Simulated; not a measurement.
# InSiTe3, RPBE: a self-consistent calculation at fixed positions

Program: an electronic-structure code (development build), plane waves with its own PAW datasets. The cell matches entry 1540884 of the Crystallography Open Database, at 1.041 times its volume per atom.

## Input

Lengths are in Å, energies in eV and positions fractional. Keys for the starting density, mixing and convergence are left out.

```yaml
crystal:
  lattice:
    - [3.568416, 6.180677, 0.0]
    - [-3.568416, 6.180677, 0.0]
    - [0.0, 0.0, 7.196635]
  atoms:
    - { symbol: In, position: [0.3333, 0.3334, 0.4999] }
    - { symbol: Si, position: [0.0, 0.0, 0.3382] }
    - { symbol: Te, position: [0.0, 0.6601, 0.23403] }
    - { symbol: Te, position: [0.3399, 0.0, 0.23403] }
    - { symbol: Te, position: [0.6601, 0.3399, 0.23403] }
kpoints:
  mp_grid: { grid: [3, 3, 3], shift: [0.0, 0.0, 0.0] }
magnetization:
  spin_polarized: false
scf:
  occupations: { method: fermi_dirac }
  lower_state_search: "off"
hamiltonian:
  pseudopotentials: { kind: paw }
  xc: rpbe
basis:
  ecutwfc: 420
```

## Result

- Free energy: -27210.8564 eV per cell, -5442.1713 eV per atom (its zero depends on the PAW datasets)
- Energy extrapolated to zero smearing: -27210.7684 eV per cell
- Valence electrons: 65
- k-points at the start of the run: 14
- Spin: not polarised

Electrons near each atom are the smooth valence density's integral over a sphere (radii in Å: In 1.40, Si 1.40, Te 1.40). The spheres may overlap, only waves up to 11 Å⁻¹ are summed, and the values aren't ionic charges.

| Atom | Electrons |
|---|---|
| In 1 | 11.30 |
| Si 2 | 3.15 |
| Te 3 | 14.03 |
| Te 4 | 14.03 |
| Te 5 | 14.03 |

Long-wave Fourier components of the smooth valence density, as the integral over the cell of the density times exp(-iG·r), in electrons:

| h k l | d, Å | Re | Im |
|---|---|---|---|
| 0 0 1 | 7.197 | -8.85 | -45.6 |
| 0 1 0 | 6.181 | -3.68 | -9.58 |
| 1 0 0 | 6.181 | -3.67 | -9.58 |
| 1 1 0 | 6.181 | -3.67 | 9.58 |
| 0 1 1 | 4.689 | 3.83 | 7.58 |
| 0 1 -1 | 4.689 | 3.83 | 9.72 |
| 1 0 1 | 4.689 | 3.82 | 7.58 |
| 1 0 -1 | 4.689 | 3.82 | 9.72 |
| 1 1 1 | 4.689 | 3.82 | -9.72 |
| 1 1 -1 | 4.689 | 3.82 | -7.58 |
| 0 0 2 | 3.598 | -23.8 | -4.89 |
| 1 -1 0 | 3.568 | -5.91 | -27.9 |
| 1 2 0 | 3.568 | -5.91 | -27.9 |
| 2 1 0 | 3.568 | -5.91 | 27.9 |

This state isn't known to be the ground state.
